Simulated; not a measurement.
# I6Sn2Rb2, r2SCAN: a self-consistent calculation at fixed positions

Program: an electronic-structure code (development build), plane waves with its own PAW datasets. The cell is a slab in vacuum. It was generated, and needn't be a real material.

## Input

Lengths are in Å, energies in eV and positions fractional. Keys for the starting density, mixing and convergence are left out.

```yaml
crystal:
  lattice:
    - [8.364211, 0.0, 0.0]
    - [0.076536, -5.992944, 0.0]
    - [0.0, 0.0, 19.675459]
  atoms:
    - { symbol: I, position: [0.963291, 0.014712, 0.041189] }
    - { symbol: I, position: [0.512895, 0.005579, 0.268677] }
    - { symbol: I, position: [0.742646, 0.523137, 0.162725] }
    - { symbol: I, position: [0.741563, 0.559632, 0.384382] }
    - { symbol: I, position: [0.244147, 0.515753, 0.369286] }
    - { symbol: I, position: [0.312951, 0.546262, 0.131849] }
    - { symbol: Sn, position: [0.012602, 0.467234, 0.040469] }
    - { symbol: Sn, position: [0.474538, 0.475957, 0.264619] }
    - { symbol: Rb, position: [0.480666, 0.959765, 0.041674] }
    - { symbol: Rb, position: [0.980896, 0.014776, 0.266412] }
kpoints:
  mp_grid: { grid: [2, 3, 1], shift: [0.0, 0.5, 0.0] }
magnetization:
  spin_polarized: false
scf:
  occupations: { method: fermi_dirac }
  lower_state_search: "off"
hamiltonian:
  pseudopotentials: { kind: paw }
  xc: r2scan
basis:
  ecutwfc: 500
```

## Result

- Free energy: -63808.3688 eV per cell, -6380.8369 eV per atom (its zero depends on the PAW datasets)
- Energy extrapolated to zero smearing: -63808.3589 eV per cell
- Valence electrons: 148
- k-points at the start of the run: 4
- Spin: not polarised

Electrons near each atom are the smooth valence density's integral over a sphere (radii in Å: I 1.40, Sn 1.40, Rb 1.40). The spheres may overlap, only waves up to 11 Å⁻¹ are summed, and the values aren't ionic charges.

| Atom | Electrons |
|---|---|
| I 1 | 15.14 |
| I 2 | 15.12 |
| I 3 | 15.08 |
| I 4 | 15.05 |
| I 5 | 15.08 |
| I 6 | 15.11 |
| Sn 7 | 12.04 |
| Sn 8 | 12.09 |
| Rb 9 | 7.44 |
| Rb 10 | 7.42 |

Long-wave Fourier components of the smooth valence density, as its integral over the cell times exp(-iG·r), in electrons:

| h k l | d, Å | Re | Im |
|---|---|---|---|
| 0 0 1 | 19.675 | 29.6 | -99.2 |
| 0 0 2 | 9.838 | -12.0 | -8.90 |
| 1 0 0 | 8.364 | -7.18 | 3.23 |
| 1 0 1 | 7.697 | 20.0 | 19.2 |
| 1 0 -1 | 7.697 | 15.3 | -21.5 |
| 0 0 3 | 6.559 | 28.6 | -23.8 |
| 1 0 2 | 6.372 | 37.1 | -8.93 |
| 1 0 -2 | 6.372 | 36.6 | 5.82 |
| 0 1 0 | 5.993 | -37.2 | 8.29 |
| 0 1 1 | 5.733 | 17.2 | 27.1 |
| 0 1 -1 | 5.733 | 4.95 | -32.4 |
| 1 0 3 | 5.161 | 9.40 | -31.8 |
| 1 0 -3 | 5.161 | 15.6 | 20.9 |
| 0 1 2 | 5.118 | 4.75 | -3.12 |

This state isn't known to be the ground state.
